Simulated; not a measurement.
# Fe2O4Ti2, r2SCAN +U: a self-consistent calculation at fixed positions

Program: an electronic-structure code (development build), plane waves with its own PAW datasets. The cell is a known structure type with other elements put in, at an estimated volume. It was generated, and needn't be a real material.

## Input

Lengths are in Å, energies in eV and positions fractional. Keys for the starting density, mixing and convergence are left out.

```yaml
crystal:
  lattice:
    - [1.46596518, 2.53912382, 0.0]
    - [-1.46596518, 2.53912382, 0.0]
    - [0.0, 0.0, 11.14045908]
  atoms:
    - { symbol: Fe, position: [0.3333, 0.3334, 0.25] }
    - { symbol: Fe, position: [0.6666, 0.6667, 0.75] }
    - { symbol: O, position: [0.3333, 0.3334, 0.0882] }
    - { symbol: O, position: [0.6666, 0.6667, 0.5882] }
    - { symbol: O, position: [0.3333, 0.3334, 0.4118] }
    - { symbol: O, position: [0.6667, 0.6667, 0.9118] }
    - { symbol: Ti, position: [0.0, 0.0, 0.0] }
    - { symbol: Ti, position: [0.0, 0.0, 0.5] }
kpoints:
  mp_grid: { grid: [7, 7, 2], shift: [0.0, 0.0, 0.5] }
magnetization:
  spin_polarized: true
scf:
  occupations: { method: fermi_dirac }
hamiltonian:
  pseudopotentials: { kind: paw }
  xc: r2scan
  hubbard:
    projectors: all-electron-ortho-atomic
    sites:
      - { species: Fe, l: d, u: 7.13, j: 0.84 }
      - { species: Ti, l: d, u: 7.48, j: 0.58 }
basis:
  ecutwfc: 500
```

## Result

- Free energy: -16248.0842 eV per cell, -2031.0105 eV per atom (its zero depends on the PAW datasets)
- Energy extrapolated to zero smearing: -16248.0832 eV per cell
- Valence electrons: 80
- k-points at the start of the run: 49
- Spin: collinear
- Total spin moment of the cell: about 8.0 μB

Electrons near each atom are the smooth valence density's integral over a sphere (radii in Å: Fe 1.40, O 0.95, Ti 1.40). The spheres may overlap, only waves up to 11 Å⁻¹ are summed, and the values aren't ionic charges. The spin moments are the program's own, from other spheres that don't overlap.

| Atom | Electrons | Spin moment, μB |
|---|---|---|
| Fe 1 | 16.21 | 2.50 |
| Fe 2 | 16.21 | 2.50 |
| O 3 | 6.01 | 0.01 |
| O 4 | 6.01 | 0.01 |
| O 5 | 6.01 | 0.01 |
| O 6 | 6.01 | 0.01 |
| Ti 7 | 12.17 | 0.71 |
| Ti 8 | 12.17 | 0.71 |

Long-wave Fourier components of the smooth valence density, as its integral over the cell times exp(-iG·r), in electrons:

| h k l | d, Å | Re | Im |
|---|---|---|---|
| 0 0 2 | 5.570 | 1.23 | 0.00 |
| 0 0 4 | 2.785 | 25.3 | 0.00 |
| 0 1 0 | 2.539 | -5.63 | 0.01 |
| 1 0 0 | 2.539 | -5.63 | 0.00 |
| 1 1 0 | 2.539 | -5.60 | 0.00 |
| 0 1 1 | 2.476 | -24.7 | 0.01 |
| 0 1 -1 | 2.476 | 24.7 | -0.01 |
| 1 0 1 | 2.476 | -24.7 | -0.01 |
| 1 0 -1 | 2.476 | 24.7 | 0.01 |
| 1 1 1 | 2.476 | 24.6 | 0.00 |
| 1 1 -1 | 2.476 | -24.6 | 0.00 |
| 0 1 2 | 2.310 | 17.8 | 0.00 |
| 0 1 -2 | 2.310 | 17.8 | 0.00 |
| 1 0 2 | 2.310 | 17.8 | 0.00 |

This state isn't known to be the ground state.
